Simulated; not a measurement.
# Mn2O4, HSE06: a self-consistent calculation at fixed positions

Program: an electronic-structure code (development build), plane waves with its own PAW datasets. The cell is strained, with displaced atoms. It was generated, and needn't be a real material.

## Input

Lengths are in Å, energies in eV and positions fractional. Keys for the starting density, mixing and convergence are left out.

```yaml
crystal:
  lattice:
    - [4.259228, -0.026765, 0.045384]
    - [-0.026765, 4.253343, 0.060022]
    - [0.029613, 0.039164, 2.820093]
  atoms:
    - { symbol: Mn, position: [0.004306, 0.004153, 0.014724], spin: 4.5 }
    - { symbol: Mn, position: [0.498604, 0.504454, 0.497183], spin: -4.5 }
    - { symbol: O, position: [0.305597, 0.300082, 0.004067] }
    - { symbol: O, position: [0.192726, 0.810354, 0.494279] }
    - { symbol: O, position: [0.70312, 0.704602, 0.002779] }
    - { symbol: O, position: [0.80014, 0.184119, 0.484403] }
kpoints:
  mp_grid: { grid: [4, 4, 6], shift: [0, 0, 0] }
magnetization:
  spin_polarized: true
scf:
  occupations: { method: fermi_dirac, width: 0.0339 }
hamiltonian:
  pseudopotentials: { kind: paw }
  xc: hse06
basis:
  ecutwfc: 420
```

## Result

- Free energy: -10064.1281 eV per cell, -1677.3547 eV per atom (its zero depends on the PAW datasets)
- Energy extrapolated to zero smearing: -10064.1281 eV per cell
- Valence electrons: 54
- k-points at the start of the run: 52
- Spin: collinear
- Total spin moment of the cell: about 0.0 μB

Electrons near each atom are the smooth valence density's integral over a sphere (radii in Å: Mn 1.40, O 0.95). The spheres may overlap, only waves up to 11 Å⁻¹ are summed, and the values aren't ionic charges. The spin moments are the program's own, from other spheres that don't overlap.

| Atom | Electrons | Spin moment, μB |
|---|---|---|
| Mn 1 | 16.87 | 2.37 |
| Mn 2 | 16.26 | -2.45 |
| O 3 | 5.89 | -0.01 |
| O 4 | 5.88 | 0.04 |
| O 5 | 5.88 | -0.02 |
| O 6 | 5.87 | 0.04 |

Long-wave Fourier components of the smooth valence density, as its integral over the cell times exp(-iG·r), in electrons:

| h k l | d, Å | Re | Im |
|---|---|---|---|
| 1 0 0 | 4.258 | 0.16 | -0.25 |
| 0 1 0 | 4.252 | 0.96 | 0.14 |
| 1 -1 0 | 3.029 | 22.6 | 0.22 |
| 1 1 0 | 2.989 | 21.7 | -0.07 |
| 0 0 1 | 2.819 | -0.01 | -1.86 |
| 0 1 1 | 2.381 | 11.9 | -1.30 |
| 1 0 1 | 2.374 | 12.6 | -0.89 |
| 1 0 -1 | 2.328 | 12.0 | 0.61 |
| 0 1 -1 | 2.320 | 12.2 | 0.29 |
| 2 0 0 | 2.129 | 5.36 | -0.23 |
| 0 2 0 | 2.126 | 5.69 | -0.85 |
| 1 1 1 | 2.087 | -11.8 | -1.47 |
| 1 -1 -1 | 2.068 | 11.0 | 0.32 |
| 1 -1 1 | 2.058 | 11.2 | -0.99 |

This state isn't known to be the ground state.
